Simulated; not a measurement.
# ReO6Ba2Hf, PBE: a self-consistent calculation at fixed positions

Program: an electronic-structure code (development build), plane waves with its own PAW datasets. The cell is a known structure type with other elements put in, then strained and with its atoms displaced. It was generated, and needn't be a real material.

## Input

Lengths are in Å, energies in eV and positions fractional. Keys for the starting density, mixing and convergence are left out.

```yaml
crystal:
  lattice:
    - [-0.07905, 4.103969, 4.021163]
    - [3.81534, -0.131931, 4.074044]
    - [3.815999, 4.157509, -0.13259]
  atoms:
    - { symbol: Re, position: [0.98737, 0.01143, 0.01298] }
    - { symbol: O, position: [0.766093, 0.225856, 0.236036] }
    - { symbol: O, position: [0.23593, 0.752456, 0.244346] }
    - { symbol: O, position: [0.223374, 0.766972, 0.782799] }
    - { symbol: O, position: [0.768214, 0.221258, 0.760409] }
    - { symbol: O, position: [0.223615, 0.22797, 0.756324] }
    - { symbol: O, position: [0.73918, 0.770694, 0.248202] }
    - { symbol: Ba, position: [0.228472, 0.282087, 0.244865] }
    - { symbol: Ba, position: [0.757479, 0.750441, 0.740959] }
    - { symbol: Hf, position: [0.513663, 0.506812, 0.493225] }
kpoints:
  mp_grid: { grid: [4, 4, 4], shift: [0.5, 0.5, 0.0] }
magnetization:
  spin_polarized: false
scf:
  occupations: { method: fermi_dirac }
  lower_state_search: "off"
hamiltonian:
  pseudopotentials: { kind: paw }
  xc: pbe
basis:
  ecutwfc: 420
```

## Result

- Free energy: -41902.0091 eV per cell, -4190.2009 eV per atom (its zero depends on the PAW datasets)
- Energy extrapolated to zero smearing: -41901.9543 eV per cell
- Valence electrons: 97
- k-points at the start of the run: 32
- Spin: not polarised

Electrons near each atom are the smooth valence density's integral over a sphere (radii in Å: Re 1.40, O 0.95, Ba 1.40, Hf 1.40). The spheres may overlap, only waves up to 11 Å⁻¹ are summed, and the values aren't ionic charges.

| Atom | Electrons |
|---|---|
| Re 1 | 15.41 |
| O 2 | 6.00 |
| O 3 | 5.73 |
| O 4 | 5.85 |
| O 5 | 5.74 |
| O 6 | 5.77 |
| O 7 | 5.78 |
| Ba 8 | 7.46 |
| Ba 9 | 7.46 |
| Hf 10 | 24.34 |

Long-wave Fourier components of the smooth valence density, as its integral over the cell times exp(-iG·r), in electrons:

| h k l | d, Å | Re | Im |
|---|---|---|---|
| 0 0 1 | 4.739 | -7.97 | -1.90 |
| 0 1 0 | 4.737 | -7.53 | 0.41 |
| 1 0 0 | 4.669 | -5.95 | 2.79 |
| 1 1 1 | 4.544 | -6.08 | 1.25 |
| 1 0 1 | 4.193 | 30.6 | -0.82 |
| 1 1 0 | 4.110 | 30.5 | -1.86 |
| 0 1 1 | 3.854 | 30.5 | -0.02 |
| 0 1 -1 | 3.003 | 23.4 | -2.73 |
| 2 1 1 | 2.871 | 22.3 | -4.68 |
| 1 -1 0 | 2.866 | 22.3 | 3.06 |
| 1 0 -1 | 2.841 | 22.1 | -2.82 |
| 1 1 2 | 2.809 | 21.8 | -0.74 |
| 1 2 1 | 2.783 | 21.6 | -3.80 |
| 1 -1 1 | 2.544 | -8.05 | 0.89 |

This state isn't known to be the ground state.
